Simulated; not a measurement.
# Ir2Y, a composed functional: a self-consistent calculation at fixed positions

Program: an electronic-structure code (development build), plane waves with its own PAW datasets. The cell is a known structure type with other elements put in, then strained and with its atoms displaced. It was generated, and needn't be a real material.

## Input

Lengths are in Å, energies in eV and positions fractional. Keys for the starting density, mixing and convergence are left out.

```yaml
crystal:
  lattice:
    - [4.047618, 0.095943, -0.042457]
    - [-1.940719, 3.611068, 0.050635]
    - [-0.041389, 0.033103, 3.984762]
  atoms:
    - { symbol: Ir, position: [0.322558, 0.668838, 0.49184] }
    - { symbol: Ir, position: [0.675646, 0.344797, 0.529448] }
    - { symbol: "Y", position: [0.999338, 0.967597, 0.93401] }
kpoints:
  mp_grid: { grid: [5, 5, 5], shift: [0.5, 0.5, 0.0] }
magnetization:
  spin_polarized: false
scf:
  occupations: { method: fermi_dirac }
  lower_state_search: "off"
hamiltonian:
  pseudopotentials: { kind: paw }
  xc: { exchange: rpbe, correlation: pbe }
basis:
  ecutwfc: 420
```

## Result

- Free energy: -27753.9474 eV per cell, -9251.3158 eV per atom (its zero depends on the PAW datasets)
- Energy extrapolated to zero smearing: -27753.9037 eV per cell
- Valence electrons: 45
- k-points at the start of the run: 63
- Spin: not polarised

Electrons near each atom are the smooth valence density's integral over a sphere (radii in Å: Ir 1.40, Y 1.40). The spheres may overlap, only waves up to 11 Å⁻¹ are summed, and the values aren't ionic charges.

| Atom | Electrons |
|---|---|
| Ir 1 | 16.43 |
| Ir 2 | 16.43 |
| Y 3 | 8.98 |

Long-wave Fourier components of the smooth valence density, as its integral over the cell times exp(-iG·r), in electrons:

| h k l | d, Å | Re | Im |
|---|---|---|---|
| 0 0 1 | 3.984 | -18.2 | 4.52 |
| 0 1 0 | 3.656 | -6.02 | 1.85 |
| 1 0 0 | 3.611 | -4.00 | -0.03 |
| 1 -1 0 | 3.471 | -5.96 | -1.82 |
| 0 1 1 | 2.717 | 14.8 | 1.44 |
| 1 0 -1 | 2.690 | 13.8 | -1.11 |
| 0 1 -1 | 2.671 | 11.8 | -0.77 |
| 1 0 1 | 2.661 | 9.92 | 1.48 |
| 1 -1 -1 | 2.652 | 10.9 | -1.73 |
| 1 -1 1 | 2.583 | 14.7 | 0.71 |
| 1 1 0 | 2.132 | 15.9 | 0.18 |
| 1 -2 0 | 2.046 | 14.5 | -0.06 |
| 2 -1 0 | 2.022 | 14.4 | 0.07 |
| 0 0 2 | 1.992 | 12.6 | 0.56 |

This state isn't known to be the ground state.
